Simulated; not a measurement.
# Cu6As8, a composed functional: a self-consistent calculation at fixed positions

Program: an electronic-structure code (development build), plane waves with its own PAW datasets. The cell is strained, with displaced atoms. It was generated, and needn't be a real material.

## Input

Lengths are in Å, energies in eV and positions fractional. Keys for the starting density, mixing and convergence are left out.

```yaml
crystal:
  lattice:
    - [-1.699964, 6.705277, 6.860292]
    - [3.603968, 0.06041, -0.006552]
    - [1.929489, 6.913724, -7.004889]
  atoms:
    - { symbol: Cu, position: [0.668439, 0.638102, 0.324783] }
    - { symbol: Cu, position: [0.323607, 0.341814, 0.696163] }
    - { symbol: As, position: [0.779864, 0.284194, 0.228377] }
    - { symbol: As, position: [0.19217, 0.738291, 0.77234] }
    - { symbol: As, position: [0.140203, 0.023954, 0.099798] }
    - { symbol: As, position: [0.893448, 0.022659, 0.883372] }
    - { symbol: As, position: [0.403489, 0.154074, 0.093903] }
    - { symbol: As, position: [0.927418, 0.147605, 0.634699] }
    - { symbol: As, position: [0.63432, 0.796552, 0.892664] }
    - { symbol: As, position: [0.093638, 0.810297, 0.408729] }
    - { symbol: Cu, position: [0.431339, 0.538043, 0.255269] }
    - { symbol: Cu, position: [0.739739, 0.600296, 0.574975] }
    - { symbol: Cu, position: [0.572938, 0.340749, 0.745542] }
    - { symbol: Cu, position: [0.247221, 0.374566, 0.448717] }
kpoints:
  mp_grid: { grid: [2, 5, 2], shift: [0.5, 0.0, 0.0] }
magnetization:
  spin_polarized: false
scf:
  occupations: { method: cold, width: 0.0141 }
  lower_state_search: "off"
hamiltonian:
  pseudopotentials: { kind: paw }
  xc:
    exchange: { pbe: { weight: 1.0, kappa: 0.483, mu: 0.2025 } }
    correlation: pbe
basis:
  ecutwfc: 420
```

## Result

- Free energy: -78398.3520 eV per cell, -5599.8823 eV per atom (its zero depends on the PAW datasets)
- Energy extrapolated to zero smearing: -78398.3519 eV per cell
- Valence electrons: 234
- k-points at the start of the run: 10
- Spin: not polarised

Electrons near each atom are the smooth valence density's integral over a sphere (radii in Å: Cu 1.40, As 1.40). The spheres may overlap, only waves up to 11 Å⁻¹ are summed, and the values aren't ionic charges.

| Atom | Electrons |
|---|---|
| Cu 1 | 18.64 |
| Cu 2 | 18.55 |
| As 3 | 13.82 |
| As 4 | 13.79 |
| As 5 | 13.61 |
| As 6 | 13.79 |
| As 7 | 13.89 |
| As 8 | 13.78 |
| As 9 | 13.88 |
| As 10 | 13.77 |
| Cu 11 | 18.47 |
| Cu 12 | 18.29 |
| Cu 13 | 18.52 |
| Cu 14 | 18.48 |

Long-wave Fourier components of the smooth valence density, as its integral over the cell times exp(-iG·r), in electrons:

| h k l | d, Å | Re | Im |
|---|---|---|---|
| 0 0 1 | 9.815 | -21.8 | 8.56 |
| 1 0 0 | 9.609 | -19.8 | -0.58 |
| 1 0 -1 | 6.928 | -4.39 | -6.79 |
| 1 0 1 | 6.806 | -15.1 | 8.80 |
| 0 0 2 | 4.907 | -41.4 | 0.00 |
| 2 0 0 | 4.804 | -36.5 | -10.5 |
| 1 0 -2 | 4.402 | 44.9 | -9.08 |
| 2 0 -1 | 4.346 | 28.4 | 5.60 |
| 1 0 2 | 4.339 | 23.7 | -6.18 |
| 2 0 1 | 4.285 | 27.3 | 6.61 |
| 0 1 1 | 3.512 | 56.7 | 6.12 |
| 1 -1 -1 | 3.489 | -14.1 | 1.82 |
| 0 1 0 | 3.484 | -26.7 | -12.4 |
| 2 0 -2 | 3.464 | -45.0 | -5.59 |

This state isn't known to be the ground state.
